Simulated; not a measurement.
# Co4Ti, PBE: a self-consistent calculation at fixed positions

Program: an electronic-structure code (development build), plane waves with its own PAW datasets. The cell is a crystal's, with a point defect. It was generated, and needn't be a real material.

## Input

Lengths are in Å, energies in eV and positions fractional. Keys for the starting density, mixing and convergence are left out.

```yaml
crystal:
  lattice:
    - [-0.025957, 3.420644, 3.39145]
    - [3.341656, -0.013671, 3.379164]
    - [3.372566, 3.439267, -0.04458]
  atoms:
    - { symbol: Co, position: [0.620528, 0.674309, 0.552792] }
    - { symbol: Co, position: [0.081564, 0.670506, 0.626579] }
    - { symbol: Co, position: [0.654324, 0.625794, 0.114979] }
    - { symbol: Co, position: [0.61978, 0.131978, 0.614544] }
    - { symbol: Ti, position: [0.190333, 0.300605, 0.225728] }
kpoints:
  mp_grid: { grid: [5, 5, 5], shift: [0.0, 0.0, 0.0] }
magnetization:
  spin_polarized: false
scf:
  occupations: { method: fermi_dirac, width: 0.096 }
  lower_state_search: "off"
hamiltonian:
  pseudopotentials: { kind: paw }
  xc: pbe
basis:
  ecutwfc: 420
```

## Result

- Free energy: -23001.8026 eV per cell, -4600.3605 eV per atom (its zero depends on the PAW datasets)
- Energy extrapolated to zero smearing: -23001.6398 eV per cell
- Valence electrons: 80
- k-points at the start of the run: 63
- Spin: not polarised

Electrons near each atom are the smooth valence density's integral over a sphere (radii in Å: Co 1.39, Ti 1.40). The spheres may overlap, only waves up to 11 Å⁻¹ are summed, and the values aren't ionic charges.

| Atom | Electrons |
|---|---|
| Co 1 | 16.90 |
| Co 2 | 16.89 |
| Co 3 | 16.99 |
| Co 4 | 16.84 |
| Ti 5 | 10.68 |

Long-wave Fourier components of the smooth valence density, as its integral over the cell times exp(-iG·r), in electrons:

| h k l | d, Å | Re | Im |
|---|---|---|---|
| 0 0 1 | 3.967 | -21.9 | 6.08 |
| 1 0 0 | 3.939 | -12.9 | 16.1 |
| 0 1 0 | 3.919 | -16.2 | 16.3 |
| 1 1 1 | 3.899 | -24.3 | -8.83 |
| 1 0 1 | 3.437 | -1.11 | -2.97 |
| 1 1 0 | 3.407 | -13.8 | 0.29 |
| 0 1 1 | 3.370 | -10.7 | 2.00 |
| 0 1 -1 | 2.431 | 1.95 | -11.5 |
| 1 0 -1 | 2.416 | 5.56 | -4.03 |
| 2 1 1 | 2.408 | 4.93 | -4.10 |
| 1 1 2 | 2.408 | 7.60 | -2.66 |
| 1 -1 0 | 2.405 | 5.41 | -1.22 |
| 1 2 1 | 2.376 | 5.39 | -4.07 |
| 1 0 2 | 2.076 | 3.54 | 19.7 |

This state isn't known to be the ground state.
